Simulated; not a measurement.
# Ge4La2, r2SCAN with spin-orbit coupling: a self-consistent calculation at fixed positions

Program: an electronic-structure code (development build), plane waves with its own PAW datasets. The cell is a known structure type with other elements put in, at an estimated volume. It was generated, and needn't be a real material.

## Input

Lengths are in Å, energies in eV and positions fractional. Keys for the starting density, mixing and convergence are left out.

```yaml
crystal:
  lattice:
    - [0.0, 4.424306, 0.0]
    - [4.424306, 0.0, 0.0]
    - [2.212153, 2.212153, -7.10514]
  atoms:
    - { symbol: Ge, position: [0.416, 0.416, 0.168] }
    - { symbol: Ge, position: [0.166, 0.666, 0.668] }
    - { symbol: Ge, position: [0.334, 0.834, 0.332] }
    - { symbol: Ge, position: [0.584, 0.584, 0.832] }
    - { symbol: La, position: [0.0, 0.0, 0.0] }
    - { symbol: La, position: [0.75, 0.25, 0.5] }
kpoints:
  mp_grid: { grid: [4, 4, 3], shift: [0.5, 0.5, 0.0] }
magnetization:
  noncollinear: true
  spin_orbit: true
scf:
  occupations: { method: fermi_dirac }
hamiltonian:
  pseudopotentials: { kind: paw_fr }
  xc: r2scan
basis:
  ecutwfc: 500
```

## Result

- Free energy: -29706.4229 eV per cell, -4951.0705 eV per atom (its zero depends on the PAW datasets)
- Energy extrapolated to zero smearing: -29706.3724 eV per cell
- Valence electrons: 78
- k-points at the start of the run: 16
- Spin: spinor wavefunctions, with every site's spin moment under 0.01 μB

Electrons near each atom are the smooth valence density's integral over a sphere (radii in Å: Ge 1.40, La 1.40). The spheres may overlap, only waves up to 11 Å⁻¹ are summed, and the values aren't ionic charges.

| Atom | Electrons |
|---|---|
| Ge 1 | 13.20 |
| Ge 2 | 13.20 |
| Ge 3 | 13.20 |
| Ge 4 | 13.20 |
| La 5 | 8.25 |
| La 6 | 8.25 |

Long-wave Fourier components of the smooth valence density, as its integral over the cell times exp(-iG·r), in electrons:

| h k l | d, Å | Re | Im |
|---|---|---|---|
| 0 1 0 | 4.224 | -13.4 | 13.4 |
| 0 1 1 | 4.224 | -13.4 | -13.4 |
| 1 0 0 | 4.224 | -13.4 | -13.4 |
| 1 0 1 | 4.224 | -13.4 | 13.4 |
| 0 0 2 | 3.553 | -11.7 | 0.00 |
| 0 1 2 | 3.233 | 4.66 | -4.66 |
| 0 1 -1 | 3.233 | 4.67 | 4.67 |
| 1 0 2 | 3.233 | 4.66 | 4.66 |
| 1 0 -1 | 3.233 | 4.67 | -4.67 |
| 1 1 0 | 2.863 | 25.8 | 0.00 |
| 1 1 2 | 2.863 | 25.8 | 0.00 |
| 1 -1 1 | 2.863 | 25.8 | 0.00 |
| 1 -1 -1 | 2.863 | 25.8 | 0.00 |
| 0 1 3 | 2.391 | 17.2 | 17.2 |

This state isn't known to be the ground state.
